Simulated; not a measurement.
# SrAs2Ni2O8, r2SCAN: a self-consistent calculation at fixed positions

Program: an electronic-structure code (development build), plane waves with its own PAW datasets. The cell is a known structure type with other elements put in, then strained and with its atoms displaced. It was generated, and needn't be a real material.

## Input

Lengths are in Å, energies in eV and positions fractional. Keys for the starting density, mixing and convergence are left out.

```yaml
crystal:
  lattice:
    - [4.96572, -0.023325, -0.021052]
    - [-2.50306, 4.387459, 0.076473]
    - [-2.523097, 1.591454, 7.943602]
  atoms:
    - { symbol: Sr, position: [0.01684, 0.002333, 0.016495] }
    - { symbol: As, position: [0.34897, 0.495573, 0.287517] }
    - { symbol: As, position: [0.537871, 0.447007, 0.697245] }
    - { symbol: Ni, position: [0.225111, 0.831952, 0.511678] }
    - { symbol: Ni, position: [0.842874, 0.189023, 0.505041] }
    - { symbol: O, position: [0.355927, 0.659346, 0.074721] }
    - { symbol: O, position: [0.630931, 0.367275, 0.917187] }
    - { symbol: O, position: [0.444408, 0.206655, 0.349729] }
    - { symbol: O, position: [0.799941, 0.870192, 0.336227] }
    - { symbol: O, position: [0.119673, 0.532558, 0.339281] }
    - { symbol: O, position: [0.632832, 0.807051, 0.682704] }
    - { symbol: O, position: [0.189271, 0.112617, 0.666914] }
    - { symbol: O, position: [0.845643, 0.391874, 0.697871] }
kpoints:
  mp_grid: { grid: [4, 4, 3], shift: [0.0, 0.0, 0.0] }
magnetization:
  spin_polarized: false
scf:
  occupations: { method: fermi_dirac, width: 0.0262 }
  lower_state_search: "off"
hamiltonian:
  pseudopotentials: { kind: paw }
  xc: r2scan
basis:
  ecutwfc: 500
```

## Result

- Free energy: -29515.0314 eV per cell, -2270.3870 eV per atom (its zero depends on the PAW datasets)
- Energy extrapolated to zero smearing: -29515.0106 eV per cell
- Valence electrons: 124
- k-points at the start of the run: 26
- Spin: not polarised

Electrons near each atom are the smooth valence density's integral over a sphere (radii in Å: Sr 1.40, As 1.40, Ni 1.38, O 0.95). The spheres may overlap, only waves up to 11 Å⁻¹ are summed, and the values aren't ionic charges.

| Atom | Electrons |
|---|---|
| Sr 1 | 7.85 |
| As 2 | 17.34 |
| As 3 | 16.90 |
| Ni 4 | 17.40 |
| Ni 5 | 17.69 |
| O 6 | 5.70 |
| O 7 | 5.70 |
| O 8 | 5.88 |
| O 9 | 5.51 |
| O 10 | 6.19 |
| O 11 | 5.87 |
| O 12 | 5.72 |
| O 13 | 5.75 |

Long-wave Fourier components of the smooth valence density, as its integral over the cell times exp(-iG·r), in electrons:

| h k l | d, Å | Re | Im |
|---|---|---|---|
| 0 0 1 | 7.908 | -39.5 | 2.06 |
| 1 -1 -1 | 4.282 | -1.36 | -5.63 |
| 0 1 0 | 4.279 | -7.93 | -6.45 |
| 1 0 0 | 4.238 | -6.01 | -6.94 |
| 0 1 1 | 4.145 | 0.63 | 5.57 |
| 1 -1 0 | 4.043 | 2.56 | 5.51 |
| 1 0 -1 | 4.034 | 12.2 | 6.28 |
| 0 0 2 | 3.954 | 6.19 | -3.21 |
| 1 -1 -2 | 3.538 | -29.3 | 1.09 |
| 1 0 1 | 3.495 | -23.2 | -1.25 |
| 0 1 -1 | 3.470 | -15.7 | 1.75 |
| 0 1 2 | 3.266 | 35.3 | -1.11 |
| 1 0 -2 | 3.175 | 23.0 | -1.51 |
| 1 -1 1 | 3.166 | 32.8 | -1.49 |

This state isn't known to be the ground state.
